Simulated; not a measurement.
# Sr6P8, r2SCAN: a self-consistent calculation at fixed positions

Program: an electronic-structure code (development build), plane waves with its own PAW datasets. The cell is strained, with displaced atoms. It was generated, and needn't be a real material.

## Input

Lengths are in Å, energies in eV and positions fractional. Keys for the starting density, mixing and convergence are left out.

```yaml
crystal:
  lattice:
    - [-7.457456, -0.237383, 2.926143]
    - [0.058686, -0.033696, 5.996009]
    - [0.297254, 8.78802, 2.94788]
  atoms:
    - { symbol: Sr, position: [0.979605, 0.279134, 0.000892] }
    - { symbol: Sr, position: [0.513437, 0.516635, 0.490507] }
    - { symbol: P, position: [0.845163, 0.807745, 0.014647] }
    - { symbol: P, position: [0.147648, 0.690901, 0.998045] }
    - { symbol: P, position: [0.646412, 0.944981, 0.485973] }
    - { symbol: P, position: [0.351482, 0.061999, 0.491373] }
    - { symbol: Sr, position: [0.477618, 0.171323, 0.176018] }
    - { symbol: Sr, position: [0.498126, 0.838199, 0.821587] }
    - { symbol: Sr, position: [0.983533, 0.897503, 0.691144] }
    - { symbol: Sr, position: [0.002556, 0.576771, 0.321154] }
    - { symbol: P, position: [0.322784, 0.431215, 0.845197] }
    - { symbol: P, position: [0.673153, 0.602914, 0.140277] }
    - { symbol: P, position: [0.185832, 0.002599, 0.35781] }
    - { symbol: P, position: [0.810487, 0.527681, 0.625221] }
kpoints:
  mp_grid: { grid: [3, 4, 2], shift: [0.5, 0.5, 0.0] }
magnetization:
  spin_polarized: false
scf:
  occupations: { method: fermi_dirac }
  lower_state_search: "off"
hamiltonian:
  pseudopotentials: { kind: paw }
  xc: r2scan
basis:
  ecutwfc: 500
```

## Result

- Free energy: -27418.4595 eV per cell, -1958.4614 eV per atom (its zero depends on the PAW datasets)
- Energy extrapolated to zero smearing: -27418.4562 eV per cell
- Valence electrons: 100
- k-points at the start of the run: 12
- Spin: not polarised

Electrons near each atom are the smooth valence density's integral over a sphere (radii in Å: Sr 1.40, P 1.39). The spheres may overlap, only waves up to 11 Å⁻¹ are summed, and the values aren't ionic charges.

| Atom | Electrons |
|---|---|
| Sr 1 | 8.01 |
| Sr 2 | 8.06 |
| P 3 | 4.74 |
| P 4 | 4.55 |
| P 5 | 4.67 |
| P 6 | 4.94 |
| Sr 7 | 8.05 |
| Sr 8 | 8.01 |
| Sr 9 | 8.03 |
| Sr 10 | 8.04 |
| P 11 | 4.37 |
| P 12 | 4.57 |
| P 13 | 4.72 |
| P 14 | 4.51 |

Long-wave Fourier components of the smooth valence density, as the integral over the cell of the density times exp(-iG·r), in electrons:

| h k l | d, Å | Re | Im |
|---|---|---|---|
| 0 0 1 | 8.793 | 0.17 | -1.30 |
| 1 0 0 | 7.476 | -0.80 | 1.30 |
| 1 0 -1 | 5.872 | 8.43 | -0.86 |
| 1 0 1 | 5.534 | 6.08 | 0.04 |
| 0 1 1 | 5.356 | -10.2 | 1.30 |
| 1 1 0 | 5.323 | -9.96 | -0.99 |
| 0 1 0 | 5.321 | -1.59 | 9.15 |
| 1 1 1 | 5.223 | -0.93 | 10.4 |
| 0 0 2 | 4.396 | 6.13 | 1.44 |
| 1 1 -1 | 4.090 | -6.72 | -7.88 |
| 0 1 2 | 4.073 | -9.49 | -6.54 |
| 0 1 -1 | 4.028 | 8.38 | -8.51 |
| 1 1 2 | 3.956 | 8.24 | -9.99 |
| 1 0 -2 | 3.893 | -10.6 | 3.05 |

This state isn't known to be the ground state.
